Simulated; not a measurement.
# Sn13Sb13, a composed functional: a self-consistent calculation at fixed positions

Program: an electronic-structure code (development build), plane waves with its own PAW datasets. The cell is a slab in vacuum. It was generated, and needn't be a real material.

## Input

Lengths are in Å, energies in eV and positions fractional. Keys for the starting density, mixing and convergence are left out.

```yaml
crystal:
  lattice:
    - [4.450474, 0.0, 0.0]
    - [0.115929, 4.362845, 0.0]
    - [0.0, 0.0, 53.19465]
  atoms:
    - { symbol: Sn, position: [0.185983, 0.746237, 0.024305] }
    - { symbol: Sn, position: [0.755701, 0.173988, 0.085394] }
    - { symbol: Sn, position: [0.295986, 0.705846, 0.148654] }
    - { symbol: Sn, position: [0.782692, 0.25129, 0.204385] }
    - { symbol: Sn, position: [0.279259, 0.708968, 0.260487] }
    - { symbol: Sn, position: [0.83385, 0.105933, 0.317795] }
    - { symbol: Sn, position: [0.324301, 0.641961, 0.380541] }
    - { symbol: Sn, position: [0.775679, 0.145319, 0.434517] }
    - { symbol: Sn, position: [0.293762, 0.626402, 0.498954] }
    - { symbol: Sn, position: [0.764131, 0.081299, 0.548606] }
    - { symbol: Sn, position: [0.344133, 0.584995, 0.612391] }
    - { symbol: Sn, position: [0.745438, 0.079181, 0.66839] }
    - { symbol: Sn, position: [0.278845, 0.575363, 0.7343] }
    - { symbol: Sb, position: [0.731997, 0.206749, 0.029441] }
    - { symbol: Sb, position: [0.255991, 0.726036, 0.089575] }
    - { symbol: Sb, position: [0.714473, 0.230308, 0.145261] }
    - { symbol: Sb, position: [0.316318, 0.658257, 0.206333] }
    - { symbol: Sb, position: [0.766013, 0.204303, 0.263356] }
    - { symbol: Sb, position: [0.270798, 0.712303, 0.314598] }
    - { symbol: Sb, position: [0.805296, 0.175427, 0.378521] }
    - { symbol: Sb, position: [0.314732, 0.593473, 0.435369] }
    - { symbol: Sb, position: [0.789173, 0.128247, 0.493885] }
    - { symbol: Sb, position: [0.310561, 0.577758, 0.556155] }
    - { symbol: Sb, position: [0.796334, 0.047163, 0.608483] }
    - { symbol: Sb, position: [0.28676, 0.601889, 0.671455] }
    - { symbol: Sb, position: [0.842283, 0.08589, 0.728617] }
kpoints:
  mp_grid: { grid: [4, 4, 1], shift: [0.0, 0.0, 0.0] }
magnetization:
  spin_polarized: false
scf:
  occupations: { method: fermi_dirac }
  lower_state_search: "off"
hamiltonian:
  pseudopotentials: { kind: paw }
  xc:
    exchange: { pbe: { weight: 1.0, kappa: 0.533, mu: 0.1414 } }
    correlation: { pbe: { weight: 1.0, beta: 0.0726 } }
basis:
  ecutwfc: 420
```

## Result

- Free energy: -160669.9874 eV per cell, -6179.6149 eV per atom (its zero depends on the PAW datasets)
- Energy extrapolated to zero smearing: -160669.7667 eV per cell
- Valence electrons: 377
- k-points at the start of the run: 10
- Spin: not polarised

Electrons near each atom are the smooth valence density's integral over a sphere (radii in Å: Sn 1.40, Sb 1.40). The spheres may overlap, only waves up to 11 Å⁻¹ are summed, and the values aren't ionic charges.

| Atom | Electrons |
|---|---|
| Sn 1 | 12.07 |
| Sn 2 | 12.12 |
| Sn 3 | 12.16 |
| Sn 4 | 12.18 |
| Sn 5 | 12.18 |
| Sn 6 | 12.24 |
| Sn 7 | 12.12 |
| Sn 8 | 12.15 |
| Sn 9 | 12.09 |
| Sn 10 | 12.13 |
| Sn 11 | 12.14 |
| Sn 12 | 12.09 |
| Sn 13 | 12.07 |
| Sb 14 | 13.03 |
| Sb 15 | 13.00 |
| Sb 16 | 13.05 |
| Sb 17 | 13.11 |
| Sb 18 | 13.04 |
| Sb 19 | 13.14 |
| Sb 20 | 13.02 |
| Sb 21 | 13.06 |
| Sb 22 | 13.04 |
| Sb 23 | 13.05 |
| Sb 24 | 13.02 |
| Sb 25 | 13.00 |
| Sb 26 | 12.99 |

Long-wave Fourier components of the smooth valence density, as its integral over the cell times exp(-iG·r), in electrons:

| h k l | d, Å | Re | Im |
|---|---|---|---|
| 0 0 1 | 53.195 | -78.7 | -76.3 |
| 0 0 2 | 26.597 | -5.23 | -78.4 |
| 0 0 3 | 17.732 | 25.0 | -27.2 |
| 0 0 4 | 13.299 | 9.82 | -1.90 |
| 0 0 5 | 10.639 | -12.8 | -12.6 |
| 0 0 6 | 8.866 | -9.62 | -27.0 |
| 0 0 7 | 7.599 | 18.7 | -14.4 |
| 0 0 8 | 6.649 | 9.16 | -11.6 |
| 0 0 9 | 5.910 | -12.8 | 4.06 |
| 0 0 10 | 5.319 | 3.27 | -23.9 |
| 0 0 11 | 4.836 | 5.43 | -26.6 |
| 1 0 0 | 4.449 | -10.4 | 3.40 |
| 1 0 1 | 4.433 | 7.69 | 2.74 |
| 1 0 -1 | 4.433 | 4.88 | -5.56 |

This state isn't known to be the ground state.
